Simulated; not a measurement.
# Re2Ga2Si2, PBE: a self-consistent calculation at fixed positions

Program: an electronic-structure code (development build), plane waves with its own PAW datasets. The cell matches entry 4345680 of the Crystallography Open Database, at 1.033 times its volume per atom.

## Input

Lengths are in Å, energies in eV and positions fractional. Keys for the starting density, mixing and convergence are left out.

```yaml
crystal:
  lattice:
    - [3.228764, 0.0, 0.0]
    - [0.0, 3.228764, 0.0]
    - [0.0, 0.0, 8.141151]
  atoms:
    - { symbol: Re, position: [0.75, 0.75, 0.73063] }
    - { symbol: Re, position: [0.25, 0.25, 0.26937] }
    - { symbol: Ga, position: [0.25, 0.25, 0.9146] }
    - { symbol: Ga, position: [0.75, 0.75, 0.0854] }
    - { symbol: Si, position: [0.75, 0.75, 0.4152] }
    - { symbol: Si, position: [0.25, 0.25, 0.5848] }
kpoints:
  mp_grid: { grid: [6, 6, 3], shift: [0.5, 0.5, 0.5] }
magnetization:
  spin_polarized: false
scf:
  occupations: { method: fermi_dirac }
  lower_state_search: "off"
hamiltonian:
  pseudopotentials: { kind: paw }
  xc: pbe
basis:
  ecutwfc: 420
```

## Result

- Free energy: -30575.5502 eV per cell, -5095.9250 eV per atom (its zero depends on the PAW datasets)
- Energy extrapolated to zero smearing: -30575.5483 eV per cell
- Valence electrons: 64
- k-points at the start of the run: 12
- Spin: not polarised

Electrons near each atom are the smooth valence density's integral over a sphere (radii in Å: Re 1.40, Ga 1.40, Si 1.40). The spheres may overlap, only waves up to 11 Å⁻¹ are summed, and the values aren't ionic charges.

| Atom | Electrons |
|---|---|
| Re 1 | 13.84 |
| Re 2 | 13.84 |
| Ga 3 | 12.38 |
| Ga 4 | 12.38 |
| Si 5 | 3.86 |
| Si 6 | 3.86 |

Long-wave Fourier components of the smooth valence density, as its integral over the cell times exp(-iG·r), in electrons:

| h k l | d, Å | Re | Im |
|---|---|---|---|
| 0 0 1 | 8.141 | 11.9 | 0.00 |
| 0 0 2 | 4.071 | -8.77 | 0.00 |
| 0 1 1 | 3.001 | -6.03 | 0.00 |
| 0 1 -1 | 3.001 | 6.03 | 0.00 |
| 1 0 1 | 3.001 | -6.03 | 0.00 |
| 1 0 -1 | 3.001 | 6.03 | 0.00 |
| 0 0 3 | 2.714 | 4.71 | 0.00 |
| 0 1 2 | 2.530 | 16.7 | 0.00 |
| 0 1 -2 | 2.530 | -16.7 | 0.00 |
| 1 0 2 | 2.530 | 16.7 | 0.00 |
| 1 0 -2 | 2.530 | -16.7 | 0.00 |
| 1 1 0 | 2.283 | -27.3 | 0.00 |
| 1 -1 0 | 2.283 | 27.3 | 0.00 |
| 1 1 1 | 2.198 | -11.1 | 0.00 |

This state isn't known to be the ground state.
